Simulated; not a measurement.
# CaB2Al2, r2SCAN: a self-consistent calculation at fixed positions

Program: an electronic-structure code (development build), plane waves with its own PAW datasets. The cell is a known structure type with other elements put in, then strained and with its atoms displaced. It was generated, and needn't be a real material.

## Input

Lengths are in Å, energies in eV and positions fractional. Keys for the starting density, mixing and convergence are left out.

```yaml
crystal:
  lattice:
    - [1.871749, 3.218736, -0.019333]
    - [-1.832546, 3.196103, -0.029422]
    - [0.017517, -0.048872, 6.608867]
  atoms:
    - { symbol: Ca, position: [0.994841, 0.020012, 0.017815] }
    - { symbol: B, position: [0.35131, 0.315832, 0.261503] }
    - { symbol: B, position: [0.673193, 0.654567, 0.738863] }
    - { symbol: Al, position: [0.350744, 0.362448, 0.62847] }
    - { symbol: Al, position: [0.648168, 0.67395, 0.372412] }
kpoints:
  mp_grid: { grid: [6, 6, 3], shift: [0.0, 0.5, 0.5] }
magnetization:
  spin_polarized: false
scf:
  occupations: { method: fermi_dirac }
  lower_state_search: "off"
hamiltonian:
  pseudopotentials: { kind: paw }
  xc: r2scan
basis:
  ecutwfc: 500
```

## Result

- Free energy: -3215.1288 eV per cell, -643.0258 eV per atom (its zero depends on the PAW datasets)
- Energy extrapolated to zero smearing: -3215.0795 eV per cell
- Valence electrons: 22
- k-points at the start of the run: 54
- Spin: not polarised

Electrons near each atom are the smooth valence density's integral over a sphere (radii in Å: Ca 1.40, B 1.15, Al 1.40). The spheres may overlap, only waves up to 11 Å⁻¹ are summed, and the values aren't ionic charges.

| Atom | Electrons |
|---|---|
| Ca 1 | 8.56 |
| B 2 | 2.72 |
| B 3 | 2.66 |
| Al 4 | 2.32 |
| Al 5 | 2.35 |

Long-wave Fourier components of the smooth valence density, as its integral over the cell times exp(-iG·r), in electrons:

| h k l | d, Å | Re | Im |
|---|---|---|---|
| 0 0 1 | 6.608 | 5.19 | -0.96 |
| 0 0 2 | 3.304 | 2.54 | -1.34 |
| 1 0 0 | 3.225 | 3.44 | 0.32 |
| 1 1 0 | 3.207 | 3.99 | -0.53 |
| 0 1 0 | 3.191 | 3.63 | -0.82 |
| 1 1 -1 | 2.902 | 3.96 | -0.04 |
| 1 0 -1 | 2.901 | 7.69 | 0.56 |
| 1 0 1 | 2.895 | 4.13 | -0.24 |
| 0 1 -1 | 2.887 | 7.72 | 0.20 |
| 1 1 1 | 2.868 | 7.31 | -0.97 |
| 0 1 1 | 2.860 | 3.82 | -1.59 |
| 1 1 -2 | 2.319 | 5.19 | 0.59 |
| 1 0 -2 | 2.311 | 4.89 | 1.07 |
| 0 1 -2 | 2.309 | 4.90 | 0.46 |

This state isn't known to be the ground state.
